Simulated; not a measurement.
# HoGa2, a composed functional: a self-consistent calculation at fixed positions

Program: an electronic-structure code (development build), plane waves with its own PAW datasets. The cell is a known structure type with other elements put in, at an estimated volume. It was generated, and needn't be a real material.

## Input

Lengths are in Å, energies in eV and positions fractional. Keys for the starting density, mixing and convergence are left out.

```yaml
crystal:
  lattice:
    - [2.07964, 3.60204, 0.0]
    - [-2.07964, 3.60204, 0.0]
    - [0.0, 0.0, 4.163195]
  atoms:
    - { symbol: Ho, position: [0.0, 0.0, 0.0] }
    - { symbol: Ga, position: [0.3333, 0.3334, 0.5] }
    - { symbol: Ga, position: [0.6666, 0.6667, 0.5] }
kpoints:
  mp_grid: { grid: [3, 3, 3], shift: [0, 0, 0] }
magnetization:
  spin_polarized: false
scf:
  occupations: { method: fermi_dirac }
hamiltonian:
  pseudopotentials: { kind: paw }
  xc:
    exchange: pbe
    correlation: pbe
    exx: [{ coeff: 0.25, omega: 0.968 }, { coeff: 0.1 }]
basis:
  ecutwfc: 420
```

## Result

The hybrid ran on the mesh above. Its free energy and density were then corrected to a 5×5×4 mesh, by adding the change that a PBE run showed between the two meshes.

- Free energy: -18882.4588 eV per cell, -6294.1529 eV per atom (its zero depends on the PAW datasets)
- Valence electrons: 47
- k-points at the start of the run: 8
- Spin: not polarised

Electrons near each atom are the smooth valence density's integral over a sphere (radii in Å: Ho 1.40, Ga 1.40). The spheres may overlap, only waves up to 11 Å⁻¹ are summed, and the values aren't ionic charges.

| Atom | Electrons |
|---|---|
| Ho 1 | 18.85 |
| Ga 2 | 12.41 |
| Ga 3 | 12.41 |

Long-wave Fourier components of the smooth valence density, as its integral over the cell times exp(-iG·r), in electrons:

| h k l | d, Å | Re | Im |
|---|---|---|---|
| 0 0 1 | 4.163 | -4.94 | 0.00 |
| 0 1 0 | 3.602 | 5.02 | 0.00 |
| 1 0 0 | 3.602 | 5.02 | 0.00 |
| 1 1 0 | 3.602 | 5.03 | 0.00 |
| 0 1 1 | 2.724 | 21.1 | 0.00 |
| 0 1 -1 | 2.724 | 21.1 | 0.00 |
| 1 0 1 | 2.724 | 21.1 | 0.00 |
| 1 0 -1 | 2.724 | 21.1 | 0.00 |
| 1 1 1 | 2.724 | 21.1 | 0.00 |
| 1 1 -1 | 2.724 | 21.1 | 0.00 |
| 0 0 2 | 2.082 | 24.1 | 0.00 |
| 1 -1 0 | 2.080 | 24.0 | 0.01 |
| 1 2 0 | 2.080 | 24.0 | 0.00 |
| 2 1 0 | 2.080 | 24.0 | 0.00 |

A later search on this cell and these settings reached a state 194 meV per atom lower, so the state above isn't the ground state.
